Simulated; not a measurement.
# Bi4U2, a composed functional: a self-consistent calculation at fixed positions

Program: an electronic-structure code (development build), plane waves with its own PAW datasets. The cell matches entry 9008334 of the Crystallography Open Database, at 1.015 times its volume per atom.

## Input

Lengths are in Å, energies in eV and positions fractional. Keys for the starting density, mixing and convergence are left out.

```yaml
crystal:
  lattice:
    - [4.467206, 0.0, 0.0]
    - [0.0, 4.467206, 0.0]
    - [0.0, 0.0, 8.952503]
  atoms:
    - { symbol: Bi, position: [0.0, 0.0, 0.0] }
    - { symbol: Bi, position: [0.5, 0.5, 0.0] }
    - { symbol: Bi, position: [0.5, 0.0, 0.643] }
    - { symbol: Bi, position: [0.0, 0.5, 0.357] }
    - { symbol: U, position: [0.5, 0.0, 0.28] }
    - { symbol: U, position: [0.0, 0.5, 0.72] }
kpoints:
  mp_grid: { grid: [4, 4, 2], shift: [0.5, 0.5, 0.0] }
magnetization:
  spin_polarized: false
scf:
  occupations: { method: fermi_dirac }
  lower_state_search: standard
hamiltonian:
  pseudopotentials: { kind: paw }
  xc: { exchange: r2scan, correlation: pbe }
basis:
  ecutwfc: 500
```

## Result

- Free energy: -77830.1828 eV per cell, -12971.6971 eV per atom (its zero depends on the PAW datasets)
- Energy extrapolated to zero smearing: -77829.9773 eV per cell
- Valence electrons: 88
- k-points at the start of the run: 6
- Spin: not polarised

Electrons near each atom are the smooth valence density's integral over a sphere (radii in Å: Bi 1.40, U 1.40). The spheres may overlap, only waves up to 11 Å⁻¹ are summed, and the values aren't ionic charges.

| Atom | Electrons |
|---|---|
| Bi 1 | 12.95 |
| Bi 2 | 12.95 |
| Bi 3 | 13.03 |
| Bi 4 | 13.03 |
| U 5 | 10.80 |
| U 6 | 10.80 |

Long-wave Fourier components of the smooth valence density, as the integral over the cell of the density times exp(-iG·r), in electrons:

| h k l | d, Å | Re | Im |
|---|---|---|---|
| 0 0 1 | 8.953 | 5.71 | 0.00 |
| 0 0 2 | 4.476 | 0.54 | 0.00 |
| 0 1 1 | 3.997 | 0.00 | 0.50 |
| 0 1 -1 | 3.997 | 0.00 | -0.50 |
| 1 0 1 | 3.997 | 0.00 | -0.50 |
| 1 0 -1 | 3.997 | 0.00 | 0.50 |
| 0 1 2 | 3.162 | 0.00 | -12.1 |
| 0 1 -2 | 3.162 | 0.00 | 12.1 |
| 1 0 2 | 3.162 | 0.00 | 12.1 |
| 1 0 -2 | 3.162 | 0.00 | -12.1 |
| 1 1 0 | 3.159 | -11.7 | 0.00 |
| 1 -1 0 | 3.159 | -11.7 | 0.00 |
| 0 0 3 | 2.984 | 35.5 | 0.00 |
| 1 1 1 | 2.979 | 27.5 | 0.00 |

This state isn't known to be the ground state.
